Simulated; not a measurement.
# Bi2PrBrO4, PBE: a self-consistent calculation at fixed positions

Program: an electronic-structure code (development build), plane waves with its own PAW datasets. The cell is strained, with displaced atoms. It was generated, and needn't be a real material.

## Input

Lengths are in Å, energies in eV and positions fractional. Keys for the starting density, mixing and convergence are left out.

```yaml
crystal:
  lattice:
    - [3.899862, 0.020959, -0.022203]
    - [0.020959, 3.910013, 0.017609]
    - [-0.052051, 0.041282, 9.251059]
  atoms:
    - { symbol: Bi, position: [0.48601, 0.499743, 0.725084] }
    - { symbol: Bi, position: [0.500118, 0.490159, 0.277222] }
    - { symbol: Pr, position: [0.995154, 0.996599, 0.997662] }
    - { symbol: Br, position: [0.993673, 0.001025, 0.498122] }
    - { symbol: O, position: [0.498945, 0.007, 0.837341] }
    - { symbol: O, position: [0.009646, 0.498059, 0.834837] }
    - { symbol: O, position: [0.504677, 0.00156, 0.164594] }
    - { symbol: O, position: [0.986994, 0.504658, 0.167305] }
kpoints:
  mp_grid: { grid: [5, 5, 2], shift: [0.0, 0.5, 0.0] }
magnetization:
  spin_polarized: false
scf:
  occupations: { method: fermi_dirac }
  lower_state_search: "off"
hamiltonian:
  pseudopotentials: { kind: paw }
  xc: pbe
basis:
  ecutwfc: 420
```

## Result

- Free energy: -36785.1608 eV per cell, -4598.1451 eV per atom (its zero depends on the PAW datasets)
- Energy extrapolated to zero smearing: -36784.9208 eV per cell
- Valence electrons: 74
- k-points at the start of the run: 26
- Spin: not polarised

Electrons near each atom are the smooth valence density's integral over a sphere (radii in Å: Bi 1.40, Pr 1.40, Br 1.40, O 0.95). The spheres may overlap, only waves up to 11 Å⁻¹ are summed, and the values aren't ionic charges.

| Atom | Electrons |
|---|---|
| Bi 1 | 12.80 |
| Bi 2 | 12.79 |
| Pr 3 | 10.41 |
| Br 4 | 6.07 |
| O 5 | 5.71 |
| O 6 | 5.71 |
| O 7 | 5.69 |
| O 8 | 5.70 |

Long-wave Fourier components of the smooth valence density, as its integral over the cell times exp(-iG·r), in electrons:

| h k l | d, Å | Re | Im |
|---|---|---|---|
| 0 0 1 | 9.250 | 12.7 | 0.04 |
| 0 0 2 | 4.625 | -17.5 | 0.79 |
| 0 1 0 | 3.910 | -7.73 | -0.67 |
| 1 0 0 | 3.900 | -7.74 | -0.22 |
| 0 1 1 | 3.613 | 6.29 | 0.19 |
| 1 0 -1 | 3.608 | 4.66 | 0.22 |
| 0 1 -1 | 3.590 | 6.71 | 0.15 |
| 1 0 1 | 3.579 | 7.72 | 0.36 |
| 0 0 3 | 3.083 | -7.97 | 0.34 |
| 0 1 2 | 2.999 | 24.0 | 0.63 |
| 1 0 -2 | 2.998 | 22.5 | 0.80 |
| 0 1 -2 | 2.973 | 22.9 | 0.62 |
| 1 0 2 | 2.965 | 23.2 | 0.82 |
| 1 1 0 | 2.776 | 4.65 | 1.73 |

This state isn't known to be the ground state.
